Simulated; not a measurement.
# Nd2Cu2Si2, PBE +U: a self-consistent calculation at fixed positions

Program: an electronic-structure code (development build), plane waves with its own PAW datasets. The cell matches entry 1542215 of the Crystallography Open Database, at 1.049 times its volume per atom.

## Input

Lengths are in Å, energies in eV and positions fractional. Keys for the starting density, mixing and convergence are left out.

```yaml
crystal:
  lattice:
    - [4.27820598, 0.0, 0.0]
    - [-2.13910299, 3.70503816, 0.0]
    - [0.0, 0.0, 7.94872379]
  atoms:
    - { symbol: Nd, position: [0.0, 0.0, 0.0] }
    - { symbol: Nd, position: [0.0, 0.0, 0.5] }
    - { symbol: Cu, position: [0.3333, 0.6667, 0.25] }
    - { symbol: Cu, position: [0.6666, 0.3333, 0.75] }
    - { symbol: Si, position: [0.3333, 0.6667, 0.75] }
    - { symbol: Si, position: [0.6666, 0.3333, 0.25] }
kpoints:
  mp_grid: { grid: [5, 5, 3], shift: [0.0, 0.0, 0.5] }
magnetization:
  spin_polarized: true
scf:
  occupations: { method: gaussian, width: 0.2056 }
hamiltonian:
  pseudopotentials: { kind: paw }
  xc: pbe
  hubbard:
    projectors: atomic
    sites:
      - { species: Cu, l: d, u: 3.13, j: 0.61 }
      - { species: Nd, l: f, u: 7.41, j: 0.77 }
basis:
  ecutwfc: 420
```

## Result

- Free energy: -29187.7348 eV per cell, -4864.6225 eV per atom (its zero depends on the PAW datasets)
- Energy extrapolated to zero smearing: -29187.7163 eV per cell
- Valence electrons: 74
- k-points at the start of the run: 38 (the crystal's symmetry wasn't imposed)
- Spin: collinear
- Total spin moment of the cell: about 6.2 μB

Electrons near each atom are the smooth valence density's integral over a sphere (radii in Å: Nd 1.40, Cu 1.40, Si 1.40). The spheres may overlap, only waves up to 11 Å⁻¹ are summed, and the values aren't ionic charges. The spin moments are the program's own, from other spheres that don't overlap.

| Atom | Electrons | Spin moment, μB |
|---|---|---|
| Nd 1 | 11.42 | 3.04 |
| Nd 2 | 11.42 | 3.04 |
| Cu 3 | 18.61 | 0.00 |
| Cu 4 | 18.61 | 0.00 |
| Si 5 | 3.36 | -0.03 |
| Si 6 | 3.36 | -0.03 |

Long-wave Fourier components of the smooth valence density, as its integral over the cell times exp(-iG·r), in electrons:

| h k l | d, Å | Re | Im |
|---|---|---|---|
| 0 0 2 | 3.974 | -19.1 | 0.00 |
| 0 1 0 | 3.705 | -1.36 | 0.00 |
| 1 0 0 | 3.705 | -1.38 | -0.01 |
| 1 -1 0 | 3.705 | -1.38 | -0.01 |
| 0 1 1 | 3.358 | 23.9 | 0.00 |
| 0 1 -1 | 3.358 | -23.9 | 0.00 |
| 1 0 1 | 3.358 | -23.9 | -0.01 |
| 1 0 -1 | 3.358 | 23.9 | 0.01 |
| 1 -1 1 | 3.358 | 23.9 | 0.01 |
| 1 -1 -1 | 3.358 | -23.9 | -0.01 |
| 0 1 2 | 2.710 | 25.8 | 0.00 |
| 0 1 -2 | 2.710 | 25.8 | 0.00 |
| 1 0 2 | 2.710 | 25.8 | 0.00 |
| 1 0 -2 | 2.710 | 25.8 | 0.00 |

This state isn't known to be the ground state. An open f shell has many self-consistent states, and a run often ends in a higher one.
